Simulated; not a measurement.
# Ag6Al4Si6, r2SCAN: a self-consistent calculation at fixed positions

Program: an electronic-structure code (development build), plane waves with its own PAW datasets. The cell is a known structure type with other elements put in, then strained and with its atoms displaced. It was generated, and needn't be a real material.

## Input

Lengths are in Å, energies in eV and positions fractional. Keys for the starting density, mixing and convergence are left out.

```yaml
crystal:
  lattice:
    - [4.918074, -0.16894, 0.231911]
    - [-1.528852, 6.57855, 0.04676]
    - [-1.759123, -1.822299, 7.12095]
  atoms:
    - { symbol: Ag, position: [0.019967, 0.301648, 0.421234] }
    - { symbol: Ag, position: [0.942471, 0.674208, 0.575543] }
    - { symbol: Ag, position: [0.119208, 0.304843, 0.045682] }
    - { symbol: Ag, position: [0.850892, 0.695523, 0.941449] }
    - { symbol: Ag, position: [0.374001, 0.013632, 0.243473] }
    - { symbol: Ag, position: [0.625755, 0.941567, 0.779177] }
    - { symbol: Al, position: [0.03994, 0.634259, 0.234067] }
    - { symbol: Al, position: [0.890468, 0.316738, 0.728072] }
    - { symbol: Al, position: [0.381055, 0.675288, 0.041162] }
    - { symbol: Al, position: [0.607381, 0.324759, 0.975855] }
    - { symbol: Si, position: [0.22918, 0.021359, 0.522736] }
    - { symbol: Si, position: [0.727509, 0.950982, 0.493453] }
    - { symbol: Si, position: [0.5078, 0.396087, 0.36643] }
    - { symbol: Si, position: [0.445565, 0.614955, 0.670629] }
    - { symbol: Si, position: [0.819199, 0.020709, 0.124241] }
    - { symbol: Si, position: [0.140112, 0.96212, 0.894089] }
kpoints:
  mp_grid: { grid: [4, 3, 3], shift: [0.0, 0.0, 0.0] }
magnetization:
  spin_polarized: false
scf:
  occupations: { method: fermi_dirac }
  lower_state_search: "off"
hamiltonian:
  pseudopotentials: { kind: paw }
  xc: r2scan
basis:
  ecutwfc: 500
```

## Result

- Free energy: -51604.8301 eV per cell, -3225.3019 eV per atom (its zero depends on the PAW datasets)
- Energy extrapolated to zero smearing: -51604.7458 eV per cell
- Valence electrons: 150
- k-points at the start of the run: 19
- Spin: not polarised

Electrons near each atom are the smooth valence density's integral over a sphere (radii in Å: Ag 1.40, Al 1.40, Si 1.40). The spheres may overlap, only waves up to 11 Å⁻¹ are summed, and the values aren't ionic charges.

| Atom | Electrons |
|---|---|
| Ag 1 | 18.52 |
| Ag 2 | 18.53 |
| Ag 3 | 18.76 |
| Ag 4 | 18.97 |
| Ag 5 | 18.68 |
| Ag 6 | 18.90 |
| Al 7 | 2.38 |
| Al 8 | 2.29 |
| Al 9 | 2.45 |
| Al 10 | 2.34 |
| Si 11 | 3.60 |
| Si 12 | 3.75 |
| Si 13 | 3.46 |
| Si 14 | 3.86 |
| Si 15 | 3.84 |
| Si 16 | 4.04 |

Long-wave Fourier components of the smooth valence density, as its integral over the cell times exp(-iG·r), in electrons:

| h k l | d, Å | Re | Im |
|---|---|---|---|
| 0 0 1 | 7.229 | 5.15 | 0.97 |
| 0 1 0 | 6.343 | 11.2 | 4.31 |
| 0 1 -1 | 5.440 | 34.9 | 3.99 |
| 1 0 0 | 4.623 | 27.3 | 5.65 |
| 1 -1 0 | 4.420 | -3.96 | 3.97 |
| 1 0 -1 | 4.396 | 23.4 | 0.55 |
| 0 1 1 | 4.295 | -25.3 | -0.66 |
| 1 -1 -1 | 3.882 | 17.3 | -1.80 |
| 1 -1 1 | 3.669 | 10.8 | 8.82 |
| 0 0 2 | 3.614 | 13.6 | 5.24 |
| 1 0 1 | 3.533 | -34.7 | -0.43 |
| 0 1 -2 | 3.514 | -40.3 | -8.92 |
| 1 1 -1 | 3.393 | 13.2 | 5.19 |
| 1 1 0 | 3.295 | -58.1 | -8.13 |

This state isn't known to be the ground state.
